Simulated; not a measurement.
# CuCrS2, PBE0: a self-consistent calculation at fixed positions

Program: an electronic-structure code (development build), plane waves with its own PAW datasets. The cell is strained, with displaced atoms. It was generated, and needn't be a real material.

## Input

Lengths are in Å, energies in eV and positions fractional. Keys for the starting density, mixing and convergence are left out.

```yaml
crystal:
  lattice:
    - [3.515066, -0.072057, 0.016005]
    - [-1.819936, 3.070302, -0.041268]
    - [0.070255, -2.091613, 6.261538]
  atoms:
    - { symbol: Cu, position: [0.156111, 0.275274, 0.457874], spin: 1.0 }
    - { symbol: Cr, position: [0.964721, 0.943818, 0.997186], spin: -3.0 }
    - { symbol: S, position: [0.361272, 0.590694, 0.796452] }
    - { symbol: S, position: [0.714022, 0.434232, 0.204618] }
kpoints:
  mp_grid: { grid: [4, 4, 2], shift: [0, 0, 0] }
magnetization:
  spin_polarized: true
scf:
  occupations: { method: methfessel_paxton, width: 0.1154 }
hamiltonian:
  pseudopotentials: { kind: paw }
  xc: pbe0
basis:
  ecutwfc: 420
```

## Result

The hybrid ran on the mesh above. Its free energy and density were then corrected to a 6×6×3 mesh, by adding the change that a PBE run showed between the two meshes.

- Free energy: -11808.7840 eV per cell, -2952.1960 eV per atom (its zero depends on the PAW datasets)
- Valence electrons: 45
- k-points at the start of the run: 20
- Spin: collinear
- Total spin moment of the cell: about -3.1 μB

Electrons near each atom are the smooth valence density's integral over a sphere (radii in Å: Cu 1.40, Cr 1.40, S 1.32). The spheres may overlap, only waves up to 11 Å⁻¹ are summed, and the values aren't ionic charges. The spin moments are the program's own, from other spheres that don't overlap.

| Atom | Electrons | Spin moment, μB |
|---|---|---|
| Cu 1 | 18.54 | 0.00 |
| Cr 2 | 13.63 | -2.51 |
| S 3 | 5.73 | 0.05 |
| S 4 | 5.53 | 0.04 |

Long-wave Fourier components of the smooth valence density, as the integral over the cell of the density times exp(-iG·r), in electrons:

| h k l | d, Å | Re | Im |
|---|---|---|---|
| 0 0 1 | 6.238 | -1.77 | -4.37 |
| 0 0 2 | 3.119 | 17.7 | 7.85 |
| 1 -1 0 | 3.044 | 20.0 | 8.80 |
| 0 1 -1 | 3.003 | 15.9 | 16.3 |
| 1 -1 1 | 2.955 | -3.44 | -12.5 |
| 1 0 0 | 2.948 | 14.8 | -9.50 |
| 0 1 0 | 2.866 | 1.93 | -10.6 |
| 1 0 -1 | 2.848 | -0.37 | 16.5 |
| 0 1 -2 | 2.570 | 3.16 | -8.10 |
| 1 -1 -1 | 2.559 | -0.15 | -8.08 |
| 1 0 1 | 2.514 | 0.37 | 10.1 |
| 1 -1 2 | 2.407 | 9.96 | 12.0 |
| 1 0 -2 | 2.339 | 8.04 | -11.2 |
| 0 1 1 | 2.331 | 3.73 | 15.7 |

This state isn't known to be the ground state. The atoms' spin moments are those before the correction to the finer mesh. A hybrid can settle in a wrong state on a partly filled d or f shell, so these values are doubtful.
